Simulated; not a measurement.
# Si2Os2Nd, PBE: a self-consistent calculation at fixed positions

Program: an electronic-structure code (development build), plane waves with its own PAW datasets. The cell is a known structure type with other elements put in, at an estimated volume. It was generated, and needn't be a real material.

## Input

Lengths are in Å, energies in eV and positions fractional. Keys for the starting density, mixing and convergence are left out.

```yaml
crystal:
  lattice:
    - [0.0, 4.215688, 0.0]
    - [4.215688, 0.0, 0.0]
    - [2.107844, 2.107844, -4.940105]
  atoms:
    - { symbol: Si, position: [0.381, 0.381, 0.238] }
    - { symbol: Si, position: [0.619, 0.619, 0.762] }
    - { symbol: Os, position: [0.75, 0.25, 0.5] }
    - { symbol: Os, position: [0.25, 0.75, 0.5] }
    - { symbol: Nd, position: [0.0, 0.0, 0.0] }
kpoints:
  mp_grid: { grid: [5, 5, 4], shift: [0.0, 0.0, 0.5] }
magnetization:
  spin_polarized: false
scf:
  occupations: { method: gaussian, width: 0.2755 }
  lower_state_search: "off"
hamiltonian:
  pseudopotentials: { kind: paw }
  xc: pbe
basis:
  ecutwfc: 420
```

## Result

- Free energy: -31373.5152 eV per cell, -6274.7030 eV per atom (its zero depends on the PAW datasets)
- Energy extrapolated to zero smearing: -31373.2120 eV per cell
- Valence electrons: 54
- k-points at the start of the run: 30
- Spin: not polarised

Electrons near each atom are the smooth valence density's integral over a sphere (radii in Å: Si 1.40, Os 1.40, Nd 1.40). The spheres may overlap, only waves up to 11 Å⁻¹ are summed, and the values aren't ionic charges.

| Atom | Electrons |
|---|---|
| Si 1 | 3.91 |
| Si 2 | 3.91 |
| Os 3 | 14.94 |
| Os 4 | 14.94 |
| Nd 5 | 11.53 |

Long-wave Fourier components of the smooth valence density, as its integral over the cell times exp(-iG·r), in electrons:

| h k l | d, Å | Re | Im |
|---|---|---|---|
| 0 0 1 | 4.940 | -15.2 | 0.00 |
| 0 1 0 | 3.877 | 5.83 | 0.00 |
| 0 1 1 | 3.877 | 5.83 | 0.00 |
| 1 0 0 | 3.877 | 5.83 | 0.00 |
| 1 0 1 | 3.877 | 5.83 | 0.00 |
| 1 1 1 | 2.981 | -9.49 | 0.00 |
| 1 -1 0 | 2.981 | -9.49 | 0.00 |
| 0 1 2 | 2.595 | 6.09 | 0.00 |
| 0 1 -1 | 2.595 | 6.09 | 0.00 |
| 1 0 2 | 2.595 | 6.09 | 0.00 |
| 1 0 -1 | 2.595 | 6.09 | 0.00 |
| 1 1 0 | 2.552 | 20.2 | 0.00 |
| 1 1 2 | 2.552 | 20.2 | 0.00 |
| 1 -1 1 | 2.552 | 20.2 | 0.00 |

This state isn't known to be the ground state.
